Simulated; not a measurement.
# S4Sb4I4, PBE: a self-consistent calculation at fixed positions

Program: an electronic-structure code (development build), plane waves with its own PAW datasets. The cell is a slab in vacuum. It was generated, and needn't be a real material.

## Input

Lengths are in Å, energies in eV and positions fractional. Keys for the starting density, mixing and convergence are left out.

```yaml
crystal:
  lattice:
    - [4.143745, 0.0, 0.0]
    - [-0.048995, 8.371761, 0.0]
    - [0.0, 0.0, 25.48646579]
  atoms:
    - { symbol: S, position: [0.269801, 0.852712, 0.6230797] }
    - { symbol: S, position: [0.707474, 0.203713, 0.56720628] }
    - { symbol: S, position: [0.208744, 0.307934, 0.38418058] }
    - { symbol: S, position: [0.69521, 0.625268, 0.42691782] }
    - { symbol: Sb, position: [0.156785, 0.120975, 0.63672411] }
    - { symbol: Sb, position: [0.735434, 0.888447, 0.53620339] }
    - { symbol: Sb, position: [0.217835, 0.621653, 0.35214713] }
    - { symbol: Sb, position: [0.737642, 0.377863, 0.45624697] }
    - { symbol: I, position: [0.213389, 0.476833, 0.53592477] }
    - { symbol: I, position: [0.668995, 0.456562, 0.66648966] }
    - { symbol: I, position: [0.21357, 0.996012, 0.45952665] }
    - { symbol: I, position: [0.705454, 0.986577, 0.33351035] }
kpoints:
  mp_grid: { grid: [4, 2, 1], shift: [0.5, 0.0, 0.0] }
magnetization:
  spin_polarized: false
scf:
  occupations: { method: fermi_dirac }
  lower_state_search: "off"
hamiltonian:
  pseudopotentials: { kind: paw }
  xc: pbe
efield:
  axis: 3
  dipole_correction: true
  amplitude: 0.005
basis:
  ecutwfc: 420
```

## Result

- Free energy: -59596.9632 eV per cell, -4966.4136 eV per atom (its zero depends on the PAW datasets)
- Energy extrapolated to zero smearing: -59596.9033 eV per cell
- Valence electrons: 152
- k-points at the start of the run: 4
- Spin: not polarised

Electrons near each atom are the smooth valence density's integral over a sphere (radii in Å: S 1.32, Sb 1.40, I 1.40). The spheres may overlap, only waves up to 11 Å⁻¹ are summed, and the values aren't ionic charges.

| Atom | Electrons |
|---|---|
| S 1 | 5.24 |
| S 2 | 5.14 |
| S 3 | 5.13 |
| S 4 | 5.40 |
| Sb 5 | 12.94 |
| Sb 6 | 12.78 |
| Sb 7 | 12.73 |
| Sb 8 | 13.12 |
| I 9 | 15.05 |
| I 10 | 15.01 |
| I 11 | 15.03 |
| I 12 | 14.99 |

Long-wave Fourier components of the smooth valence density, as its integral over the cell times exp(-iG·r), in electrons:

| h k l | d, Å | Re | Im |
|---|---|---|---|
| 0 0 1 | 25.486 | -116 | -1.79 |
| 0 0 2 | 12.743 | 39.8 | 1.83 |
| 0 0 3 | 8.495 | 16.6 | -0.50 |
| 0 1 0 | 8.372 | 0.40 | -7.59 |
| 0 1 1 | 7.954 | 12.4 | -1.80 |
| 0 1 -1 | 7.954 | -13.3 | 14.4 |
| 0 1 2 | 6.997 | -12.3 | -0.08 |
| 0 1 -2 | 6.997 | 13.0 | -6.30 |
| 0 0 4 | 6.372 | -19.2 | -0.18 |
| 0 1 3 | 5.963 | -0.71 | 9.99 |
| 0 1 -3 | 5.963 | 1.40 | -10.2 |
| 0 0 5 | 5.097 | -12.8 | -0.98 |
| 0 1 4 | 5.070 | 15.2 | -11.5 |
| 0 1 -4 | 5.070 | -17.7 | 16.1 |

This state isn't known to be the ground state.
